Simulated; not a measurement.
# Ta2NiO2, PBE +U: a self-consistent calculation at fixed positions

Program: an electronic-structure code (development build), plane waves with its own PAW datasets. The cell is a crystal's, with a point defect. It was generated, and needn't be a real material.

## Input

Lengths are in Å, energies in eV and positions fractional. Keys for the starting density, mixing and convergence are left out.

```yaml
crystal:
  lattice:
    - [0.008433, 0.04479, 3.195137]
    - [-0.04532, -3.347243, -0.047636]
    - [5.589463, 1.725288, -1.559094]
  atoms:
    - { symbol: Ta, position: [0.386651, 0.362523, 0.712746] }
    - { symbol: Ta, position: [0.680884, 0.631297, 0.310674] }
    - { symbol: Ni, position: [0.064065, 0.993915, 0.00712] }
    - { symbol: O, position: [0.982447, 0.452423, 0.994825] }
    - { symbol: O, position: [0.809073, 0.796624, 0.669371] }
kpoints:
  mp_grid: { grid: [6, 6, 3], shift: [0.0, 0.0, 0.0] }
magnetization:
  spin_polarized: false
scf:
  occupations: { method: fermi_dirac }
hamiltonian:
  pseudopotentials: { kind: paw }
  xc: pbe
  hubbard:
    projectors: all-electron-ortho-atomic
    sites: [{ species: Ni, l: d, u_eff: 5.33 }]
basis:
  ecutwfc: 420
```

## Result

- Free energy: -26833.7521 eV per cell, -5366.7504 eV per atom (its zero depends on the PAW datasets)
- Energy extrapolated to zero smearing: -26833.7009 eV per cell
- Valence electrons: 56
- k-points at the start of the run: 56
- Spin: not polarised

Electrons near each atom are the smooth valence density's integral over a sphere (radii in Å: Ta 1.40, Ni 1.38, O 0.95). The spheres may overlap, only waves up to 11 Å⁻¹ are summed, and the values aren't ionic charges.

| Atom | Electrons |
|---|---|
| Ta 1 | 11.24 |
| Ta 2 | 11.14 |
| Ni 3 | 19.70 |
| O 4 | 6.03 |
| O 5 | 5.84 |

Eigenvalues of the Hubbard occupation matrices (for one spin):

- Ni 3 3d: 0.62 0.92 0.95 0.96 0.96

Long-wave Fourier components of the smooth valence density, as its integral over the cell times exp(-iG·r), in electrons:

| h k l | d, Å | Re | Im |
|---|---|---|---|
| 0 0 1 | 5.569 | 12.9 | 4.54 |
| 0 1 -1 | 3.228 | 5.84 | -3.80 |
| 0 1 0 | 3.181 | 1.94 | 3.23 |
| 1 0 0 | 3.074 | 10.8 | 0.82 |
| 1 0 -1 | 3.067 | 12.5 | -6.74 |
| 0 0 2 | 2.785 | 5.54 | -2.82 |
| 0 1 -2 | 2.519 | 14.9 | 1.41 |
| 0 1 1 | 2.453 | 14.1 | -2.69 |
| 1 0 1 | 2.427 | 19.7 | -7.85 |
| 1 0 -2 | 2.416 | 20.7 | -4.89 |
| 1 -1 0 | 2.343 | 19.7 | -6.83 |
| 1 1 -1 | 2.278 | 19.6 | -4.73 |
| 1 -1 1 | 2.177 | 2.34 | -0.76 |
| 1 -1 -1 | 2.143 | 3.48 | -6.09 |

This state isn't known to be the ground state.
